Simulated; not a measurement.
# PrS2Cs, PBE: a self-consistent calculation at fixed positions

Program: an electronic-structure code (development build), plane waves with its own PAW datasets. The cell is a known structure type with other elements put in, then strained and with its atoms displaced. It was generated, and needn't be a real material.

## Input

Lengths are in Å, energies in eV and positions fractional. Keys for the starting density, mixing and convergence are left out.

```yaml
crystal:
  lattice:
    - [4.307877, 0.019953, 0.040195]
    - [-2.136658, 3.574208, 0.051328]
    - [-2.075499, 1.333881, 7.932636]
  atoms:
    - { symbol: Pr, position: [0.537941, 0.520123, 0.50725] }
    - { symbol: S, position: [0.193593, 0.717513, 0.707754] }
    - { symbol: S, position: [0.743558, 0.238212, 0.317999] }
    - { symbol: Cs, position: [0.992093, 0.000416, 0.01625] }
kpoints:
  mp_grid: { grid: [5, 5, 3], shift: [0.5, 0.5, 0.0] }
magnetization:
  spin_polarized: true
scf:
  occupations: { method: fermi_dirac }
hamiltonian:
  pseudopotentials: { kind: paw }
  xc: pbe
basis:
  ecutwfc: 420
```

## Result

- Free energy: -14416.5015 eV per cell, -3604.1254 eV per atom (its zero depends on the PAW datasets)
- Energy extrapolated to zero smearing: -14416.4199 eV per cell
- Valence electrons: 34
- k-points at the start of the run: 38
- Spin: collinear
- Total spin moment of the cell: about 2.0 μB

Electrons near each atom are the smooth valence density's integral over a sphere (radii in Å: Pr 1.40, S 1.32, Cs 1.40). The spheres may overlap, only waves up to 11 Å⁻¹ are summed, and the values aren't ionic charges. The spin moments are the program's own, from other spheres that don't overlap.

| Atom | Electrons | Spin moment, μB |
|---|---|---|
| Pr 1 | 10.39 | 1.98 |
| S 2 | 5.34 | -0.04 |
| S 3 | 5.39 | -0.04 |
| Cs 4 | 6.72 | 0.00 |

Long-wave Fourier components of the smooth valence density, as its integral over the cell times exp(-iG·r), in electrons:

| h k l | d, Å | Re | Im |
|---|---|---|---|
| 0 0 1 | 7.923 | -7.49 | 0.07 |
| 0 0 2 | 3.962 | 6.20 | -0.66 |
| 1 0 0 | 3.682 | -1.57 | 2.15 |
| 1 -1 -1 | 3.636 | -1.09 | 1.37 |
| 0 1 0 | 3.522 | -3.20 | 0.80 |
| 1 -1 0 | 3.509 | 3.91 | -0.97 |
| 1 0 -1 | 3.503 | 4.13 | -2.58 |
| 0 1 1 | 3.467 | 4.32 | -1.93 |
| 1 0 1 | 3.196 | 14.5 | -1.26 |
| 1 -1 -2 | 3.133 | 13.8 | 1.77 |
| 0 1 -1 | 3.017 | 13.8 | 1.01 |
| 0 1 2 | 2.916 | 0.96 | 0.54 |
| 1 -1 1 | 2.902 | -0.37 | 0.68 |
| 1 0 -2 | 2.874 | -0.24 | 2.40 |

This state isn't known to be the ground state. An open f shell has many self-consistent states, and a run often ends in a higher one.
